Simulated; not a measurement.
# MnFe2Si, PBE: a self-consistent calculation at fixed positions

Program: an electronic-structure code (development build), plane waves with its own PAW datasets. The cell matches entry 1539791 of the Crystallography Open Database, at 1.005 times its volume per atom.

## Input

Lengths are in Å, energies in eV and positions fractional. Keys for the starting density, mixing and convergence are left out.

```yaml
crystal:
  lattice:
    - [0.0, 2.799732, 2.799732]
    - [2.799732, 0.0, 2.799732]
    - [2.799732, 2.799732, 0.0]
  atoms:
    - { symbol: Mn, position: [0.0, 0.0, 0.0] }
    - { symbol: Fe, position: [0.25, 0.25, 0.25] }
    - { symbol: Fe, position: [0.75, 0.75, 0.75] }
    - { symbol: Si, position: [0.5, 0.5, 0.5] }
kpoints:
  mp_grid: { grid: [6, 6, 6], shift: [0.0, 0.0, 0.0] }
magnetization:
  spin_polarized: false
scf:
  occupations: { method: fermi_dirac, width: 0.1362 }
  lower_state_search: "off"
hamiltonian:
  pseudopotentials: { kind: paw }
  xc: pbe
basis:
  ecutwfc: 420
```

## Result

- Free energy: -13496.3379 eV per cell, -3374.0845 eV per atom (its zero depends on the PAW datasets)
- Energy extrapolated to zero smearing: -13496.0658 eV per cell
- Valence electrons: 51
- k-points at the start of the run: 16
- Spin: not polarised

Electrons near each atom are the smooth valence density's integral over a sphere (radii in Å: Mn 1.40, Fe 1.40, Si 1.40). The spheres may overlap, only waves up to 11 Å⁻¹ are summed, and the values aren't ionic charges.

| Atom | Electrons |
|---|---|
| Mn 1 | 15.10 |
| Fe 2 | 16.32 |
| Fe 3 | 16.32 |
| Si 4 | 3.96 |

Long-wave Fourier components of the smooth valence density, as its integral over the cell times exp(-iG·r), in electrons:

| h k l | d, Å | Re | Im |
|---|---|---|---|
| 0 0 1 | 3.233 | 9.58 | 0.00 |
| 0 1 0 | 3.233 | 9.58 | 0.00 |
| 1 0 0 | 3.233 | 9.58 | 0.00 |
| 1 1 1 | 3.233 | 9.58 | 0.00 |
| 0 1 1 | 2.800 | -11.2 | 0.00 |
| 1 0 1 | 2.800 | -11.2 | 0.00 |
| 1 1 0 | 2.800 | -11.2 | 0.00 |
| 0 1 -1 | 1.980 | 23.9 | 0.00 |
| 1 0 -1 | 1.980 | 23.9 | 0.00 |
| 1 1 2 | 1.980 | 23.9 | 0.00 |
| 1 2 1 | 1.980 | 23.9 | 0.00 |
| 1 -1 0 | 1.980 | 23.9 | 0.00 |
| 2 1 1 | 1.980 | 23.9 | 0.00 |
| 0 1 2 | 1.688 | 6.28 | 0.00 |

This state isn't known to be the ground state.
